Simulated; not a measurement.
# Ba2Ti2O6, r2SCAN +U: a self-consistent calculation at fixed positions

Program: an electronic-structure code (development build), plane waves with its own PAW datasets. The cell matches entry 9016638 of the Crystallography Open Database, at 0.970 times its volume per atom.

## Input

Lengths are in Å, energies in eV and positions fractional. Keys for the starting density, mixing and convergence are left out.

```yaml
crystal:
  lattice:
    - [-3.94707297, 0.0, 0.0]
    - [0.0, -5.61770422, 5.63255251]
    - [0.0, 2.80885211, 2.81627626]
  atoms:
    - { symbol: Ba, position: [0.0, 0.0, 0.0] }
    - { symbol: Ba, position: [0.0, 0.5, 0.0] }
    - { symbol: Ti, position: [0.5, 0.25845, 0.5169] }
    - { symbol: Ti, position: [0.5, 0.75845, 0.5169] }
    - { symbol: O, position: [0.0, 0.2005, 0.401] }
    - { symbol: O, position: [0.0, 0.7005, 0.401] }
    - { symbol: O, position: [0.5, 0.4963, 0.5046] }
    - { symbol: O, position: [0.5, 0.9963, 0.5046] }
    - { symbol: O, position: [0.5, 0.2523, 0.9926] }
    - { symbol: O, position: [0.5, 0.7523, 0.9926] }
kpoints:
  mp_grid: { grid: [5, 3, 5], shift: [0.0, 0.5, 0.0] }
magnetization:
  spin_polarized: true
scf:
  occupations: { method: methfessel_paxton, width: 0.045 }
hamiltonian:
  pseudopotentials: { kind: paw }
  xc: r2scan
  hubbard:
    projectors: all-electron-ortho-atomic
    sites: [{ species: Ti, l: d, u_eff: 4.18 }]
basis:
  ecutwfc: 500
```

## Result

- Free energy: -20358.2434 eV per cell, -2035.8243 eV per atom (its zero depends on the PAW datasets)
- Energy extrapolated to zero smearing: -20358.2434 eV per cell
- Valence electrons: 80
- k-points at the start of the run: 24
- Spin: collinear, with every site's spin moment under 0.01 μB

Electrons near each atom are the smooth valence density's integral over a sphere (radii in Å: Ba 1.40, Ti 1.40, O 0.95). The spheres may overlap, only waves up to 11 Å⁻¹ are summed, and the values aren't ionic charges.

| Atom | Electrons |
|---|---|
| Ba 1 | 7.55 |
| Ba 2 | 7.55 |
| Ti 3 | 11.56 |
| Ti 4 | 11.56 |
| O 5 | 5.78 |
| O 6 | 5.78 |
| O 7 | 5.78 |
| O 8 | 5.78 |
| O 9 | 5.78 |
| O 10 | 5.78 |

Long-wave Fourier components of the smooth valence density, as its integral over the cell times exp(-iG·r), in electrons:

| h k l | d, Å | Re | Im |
|---|---|---|---|
| 0 0 1 | 3.978 | -14.8 | -3.45 |
| 0 2 0 | 3.978 | -14.8 | -3.45 |
| 1 0 0 | 3.947 | -16.9 | 0.00 |
| 0 2 1 | 2.816 | 4.54 | 5.16 |
| 0 2 -1 | 2.809 | 10.7 | 0.00 |
| 1 0 1 | 2.802 | 12.2 | -7.19 |
| 1 0 -1 | 2.802 | 12.2 | 7.19 |
| 1 2 0 | 2.802 | 12.2 | -7.19 |
| 1 -2 0 | 2.802 | 12.2 | 7.19 |
| 1 2 1 | 2.292 | 9.54 | 9.65 |
| 1 -2 -1 | 2.292 | 9.54 | -9.65 |
| 1 2 -1 | 2.288 | 14.1 | 0.00 |
| 1 -2 1 | 2.288 | 14.1 | 0.00 |
| 0 0 2 | 1.989 | 25.1 | 4.10 |

This state isn't known to be the ground state.
